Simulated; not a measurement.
# Sc3IrC4, LDA with spin-orbit coupling: a self-consistent calculation at fixed positions

Program: an electronic-structure code (development build), plane waves with its own PAW datasets. The cell is a known structure type with other elements put in, at an estimated volume. It was generated, and needn't be a real material.

## Input

Lengths are in Å, energies in eV and positions fractional. Keys for the starting density, mixing and convergence are left out.

```yaml
crystal:
  lattice:
    - [0.0, 4.485291, 0.0]
    - [3.308117, 0.0, 0.0]
    - [1.654059, 2.242646, -6.187108]
  atoms:
    - { symbol: Sc, position: [0.5, 0.0, 0.0] }
    - { symbol: Sc, position: [0.19002, 0.19002, 0.61996] }
    - { symbol: Sc, position: [0.80998, 0.80998, 0.38004] }
    - { symbol: Ir, position: [0.0, 0.5, 0.0] }
    - { symbol: C, position: [0.5298, 0.3708, 0.2584] }
    - { symbol: C, position: [0.2118, 0.3708, 0.2584] }
    - { symbol: C, position: [0.4702, 0.6292, 0.7416] }
    - { symbol: C, position: [0.7882, 0.6292, 0.7416] }
kpoints:
  mp_grid: { grid: [4, 6, 3], shift: [0.5, 0.0, 0.5] }
magnetization:
  noncollinear: true
  spin_orbit: true
scf:
  occupations: { method: fermi_dirac, width: 0.0253 }
hamiltonian:
  pseudopotentials: { kind: paw_fr }
  xc: lda
basis:
  ecutwfc: 420
```

## Result

- Free energy: -18937.8215 eV per cell, -2367.2277 eV per atom (its zero depends on the PAW datasets)
- Energy extrapolated to zero smearing: -18937.8165 eV per cell
- Valence electrons: 66
- k-points at the start of the run: 36
- Spin: spinor wavefunctions, with every site's spin moment under 0.01 μB

Electrons near each atom are the smooth valence density's integral over a sphere (radii in Å: Sc 1.40, Ir 1.40, C 1.06). The spheres may overlap, only waves up to 11 Å⁻¹ are summed, and the values aren't ionic charges.

| Atom | Electrons |
|---|---|
| Sc 1 | 10.05 |
| Sc 2 | 9.92 |
| Sc 3 | 9.92 |
| Ir 4 | 16.27 |
| C 5 | 4.14 |
| C 6 | 4.14 |
| C 7 | 4.14 |
| C 8 | 4.14 |

Long-wave Fourier components of the smooth valence density, as its integral over the cell times exp(-iG·r), in electrons:

| h k l | d, Å | Re | Im |
|---|---|---|---|
| 0 0 1 | 6.187 | 9.78 | 0.00 |
| 1 0 0 | 4.217 | 6.21 | 0.00 |
| 1 0 1 | 4.217 | 6.21 | 0.00 |
| 0 1 0 | 3.196 | -5.69 | 0.00 |
| 0 1 1 | 3.196 | -5.69 | 0.00 |
| 0 0 2 | 3.094 | 8.02 | 0.00 |
| 1 0 2 | 3.036 | -4.09 | 0.00 |
| 1 0 -1 | 3.036 | -4.09 | 0.00 |
| 1 1 1 | 2.662 | 1.49 | 0.00 |
| 1 -1 0 | 2.662 | 1.49 | 0.00 |
| 0 1 -1 | 2.581 | -6.71 | 0.00 |
| 0 1 2 | 2.581 | -6.71 | 0.00 |
| 1 1 0 | 2.446 | -20.9 | 0.00 |
| 1 -1 1 | 2.446 | -20.9 | 0.00 |

This state isn't known to be the ground state.
